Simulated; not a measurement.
# Al4Lu2Ge4, r2SCAN: a self-consistent calculation at fixed positions

Program: an electronic-structure code (development build), plane waves with its own PAW datasets. The cell is strained, with displaced atoms. It was generated, and needn't be a real material.

## Input

Lengths are in Å, energies in eV and positions fractional. Keys for the starting density, mixing and convergence are left out.

```yaml
crystal:
  lattice:
    - [6.078566, 3.471441, 0.18053]
    - [-2.010044, 3.443477, -0.120634]
    - [0.239447, -0.083256, 6.428799]
  atoms:
    - { symbol: Al, position: [0.165848, 0.479253, 0.609746] }
    - { symbol: Al, position: [0.640003, 0.030826, 0.630134] }
    - { symbol: Al, position: [0.33306, 0.969923, 0.354251] }
    - { symbol: Al, position: [0.815827, 0.540592, 0.364085] }
    - { symbol: Lu, position: [0.018004, 0.010821, 0.982385] }
    - { symbol: Lu, position: [0.485718, 0.512497, 0.020227] }
    - { symbol: Ge, position: [0.182379, 0.497316, 0.264473] }
    - { symbol: Ge, position: [0.689329, 0.957747, 0.248674] }
    - { symbol: Ge, position: [0.317955, 0.025619, 0.726298] }
    - { symbol: Ge, position: [0.848803, 0.51249, 0.753433] }
kpoints:
  mp_grid: { grid: [3, 5, 3], shift: [0.0, 0.5, 0.0] }
magnetization:
  spin_polarized: false
scf:
  occupations: { method: fermi_dirac }
  lower_state_search: "off"
hamiltonian:
  pseudopotentials: { kind: paw }
  xc: r2scan
basis:
  ecutwfc: 500
```

## Result

- Free energy: -48861.4899 eV per cell, -4886.1490 eV per atom (its zero depends on the PAW datasets)
- Energy extrapolated to zero smearing: -48861.4629 eV per cell
- Valence electrons: 118
- k-points at the start of the run: 23
- Spin: not polarised

Electrons near each atom are the smooth valence density's integral over a sphere (radii in Å: Al 1.40, Lu 1.40, Ge 1.40). The spheres may overlap, only waves up to 11 Å⁻¹ are summed, and the values aren't ionic charges.

| Atom | Electrons |
|---|---|
| Al 1 | 2.62 |
| Al 2 | 2.32 |
| Al 3 | 2.58 |
| Al 4 | 2.53 |
| Lu 5 | 23.00 |
| Lu 6 | 23.04 |
| Ge 7 | 13.70 |
| Ge 8 | 13.60 |
| Ge 9 | 13.66 |
| Ge 10 | 13.40 |

Long-wave Fourier components of the smooth valence density, as its integral over the cell times exp(-iG·r), in electrons:

| h k l | d, Å | Re | Im |
|---|---|---|---|
| 1 0 0 | 6.993 | 2.13 | -5.79 |
| 0 0 1 | 6.414 | 36.5 | -0.85 |
| 1 0 1 | 4.852 | 1.80 | 5.33 |
| 1 0 -1 | 4.611 | -0.77 | -7.68 |
| 0 1 0 | 3.982 | -0.48 | 2.21 |
| 2 0 0 | 3.496 | 9.80 | 1.71 |
| 0 1 -1 | 3.477 | -4.89 | -4.12 |
| 1 -1 0 | 3.471 | 21.6 | 3.11 |
| 1 1 0 | 3.450 | 11.6 | -2.07 |
| 0 1 1 | 3.296 | 3.59 | 4.89 |
| 0 0 2 | 3.207 | -5.54 | -1.47 |
| 1 -1 1 | 3.156 | 72.8 | -0.45 |
| 2 0 1 | 3.138 | 7.47 | 3.21 |
| 1 1 -1 | 3.072 | 4.55 | -0.75 |

This state isn't known to be the ground state.
